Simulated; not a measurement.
# Sb2Eu2Ga2, a composed functional: a self-consistent calculation at fixed positions

Program: an electronic-structure code (development build), plane waves with its own PAW datasets. The cell is a known structure type with other elements put in, at an estimated volume. It was generated, and needn't be a real material.

## Input

Lengths are in Å, energies in eV and positions fractional. Keys for the starting density, mixing and convergence are left out.

```yaml
crystal:
  lattice:
    - [2.327125, 4.030698, 0.0]
    - [-2.327125, 4.030698, 0.0]
    - [0.0, 0.0, 8.107497]
  atoms:
    - { symbol: Sb, position: [0.3333, 0.3334, 0.25] }
    - { symbol: Sb, position: [0.6666, 0.6667, 0.75] }
    - { symbol: Eu, position: [0.0, 0.0, 0.0] }
    - { symbol: Eu, position: [0.0, 0.0, 0.5] }
    - { symbol: Ga, position: [0.3333, 0.3334, 0.75] }
    - { symbol: Ga, position: [0.6666, 0.6667, 0.25] }
kpoints:
  mp_grid: { grid: [5, 5, 3], shift: [0.0, 0.0, 0.5] }
magnetization:
  spin_polarized: false
scf:
  occupations: { method: gaussian, width: 0.0484 }
  lower_state_search: standard
hamiltonian:
  pseudopotentials: { kind: paw }
  xc: { exchange: r2scan, correlation: pbesol }
basis:
  ecutwfc: 500
```

## Result

- Free energy: -38179.1014 eV per cell, -6363.1836 eV per atom (its zero depends on the PAW datasets)
- Energy extrapolated to zero smearing: -38179.0979 eV per cell
- Valence electrons: 90
- k-points at the start of the run: 38 (the crystal's symmetry wasn't imposed)
- Spin: not polarised

Electrons near each atom are the smooth valence density's integral over a sphere (radii in Å: Sb 1.40, Eu 1.40, Ga 1.40). The spheres may overlap, only waves up to 11 Å⁻¹ are summed, and the values aren't ionic charges.

| Atom | Electrons |
|---|---|
| Sb 1 | 13.24 |
| Sb 2 | 13.24 |
| Eu 3 | 14.66 |
| Eu 4 | 14.66 |
| Ga 5 | 12.12 |
| Ga 6 | 12.12 |

Long-wave Fourier components of the smooth valence density, as its integral over the cell times exp(-iG·r), in electrons:

| h k l | d, Å | Re | Im |
|---|---|---|---|
| 0 0 2 | 4.054 | -18.8 | 0.00 |
| 0 1 0 | 4.031 | 2.36 | 0.01 |
| 1 0 0 | 4.031 | 2.36 | -0.01 |
| 1 1 0 | 4.031 | 2.37 | 0.00 |
| 0 1 1 | 3.609 | -0.42 | 0.00 |
| 0 1 -1 | 3.609 | 0.41 | 0.00 |
| 1 0 1 | 3.609 | -0.41 | 0.00 |
| 1 0 -1 | 3.609 | 0.42 | 0.00 |
| 1 1 1 | 3.609 | 0.41 | 0.00 |
| 1 1 -1 | 3.609 | -0.41 | 0.00 |
| 0 1 2 | 2.858 | 35.6 | -0.01 |
| 0 1 -2 | 2.858 | 35.6 | -0.01 |
| 1 0 2 | 2.858 | 35.6 | 0.01 |
| 1 0 -2 | 2.858 | 35.6 | 0.01 |

This state isn't known to be the ground state.
